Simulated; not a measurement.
# Ru2Br6, r2SCAN: a self-consistent calculation at fixed positions

Program: an electronic-structure code (development build), plane waves with its own PAW datasets. The cell matches entry 4000458 of the Crystallography Open Database, at 1.033 times its volume per atom.

## Input

Lengths are in Å, energies in eV and positions fractional. Keys for the starting density, mixing and convergence are left out.

```yaml
crystal:
  lattice:
    - [6.569701, 0.0, 0.0]
    - [-3.284851, 5.689533, 0.0]
    - [0.0, 0.0, 5.935052]
  atoms:
    - { symbol: Ru, position: [0.0, 0.0, 0.0] }
    - { symbol: Ru, position: [0.0, 0.0, 0.5] }
    - { symbol: Br, position: [0.3115, 0.3115, 0.25] }
    - { symbol: Br, position: [0.0, 0.3115, 0.75] }
    - { symbol: Br, position: [0.6885, 0.0, 0.25] }
    - { symbol: Br, position: [0.6885, 0.6885, 0.75] }
    - { symbol: Br, position: [0.0, 0.6885, 0.25] }
    - { symbol: Br, position: [0.3115, 0.0, 0.75] }
kpoints:
  mp_grid: { grid: [3, 3, 3], shift: [0.0, 0.0, 0.5] }
magnetization:
  spin_polarized: false
scf:
  occupations: { method: fermi_dirac, width: 0.0182 }
  lower_state_search: "off"
hamiltonian:
  pseudopotentials: { kind: paw }
  xc: r2scan
basis:
  ecutwfc: 500
```

## Result

- Free energy: -28541.9645 eV per cell, -3567.7456 eV per atom (its zero depends on the PAW datasets)
- Energy extrapolated to zero smearing: -28541.9571 eV per cell
- Valence electrons: 74
- k-points at the start of the run: 6
- Spin: not polarised

Electrons near each atom are the smooth valence density's integral over a sphere (radii in Å: Ru 1.40, Br 1.40). The spheres may overlap, only waves up to 11 Å⁻¹ are summed, and the values aren't ionic charges.

| Atom | Electrons |
|---|---|
| Ru 1 | 15.04 |
| Ru 2 | 15.04 |
| Br 3 | 6.11 |
| Br 4 | 6.11 |
| Br 5 | 6.11 |
| Br 6 | 6.11 |
| Br 7 | 6.11 |
| Br 8 | 6.11 |

Long-wave Fourier components of the smooth valence density, as the integral over the cell of the density times exp(-iG·r), in electrons:

| h k l | d, Å | Re | Im |
|---|---|---|---|
| 1 0 0 | 5.689 | 29.8 | 0.00 |
| 1 -1 0 | 5.689 | 29.8 | 0.00 |
| 0 1 0 | 5.689 | 29.8 | 0.00 |
| 1 1 0 | 3.285 | 11.0 | 0.00 |
| 1 -2 0 | 3.285 | 11.0 | 0.00 |
| 2 -1 0 | 3.285 | 11.0 | 0.00 |
| 0 0 2 | 2.967 | 2.19 | 0.00 |
| 1 1 1 | 2.874 | 13.2 | 0.00 |
| 1 1 -1 | 2.874 | -13.2 | 0.00 |
| 1 -2 1 | 2.874 | 13.2 | 0.00 |
| 1 -2 -1 | 2.874 | -13.2 | 0.00 |
| 2 -1 1 | 2.874 | -13.2 | 0.00 |
| 2 -1 -1 | 2.874 | 13.2 | 0.00 |
| 2 0 0 | 2.845 | 15.6 | 0.00 |

This state isn't known to be the ground state.
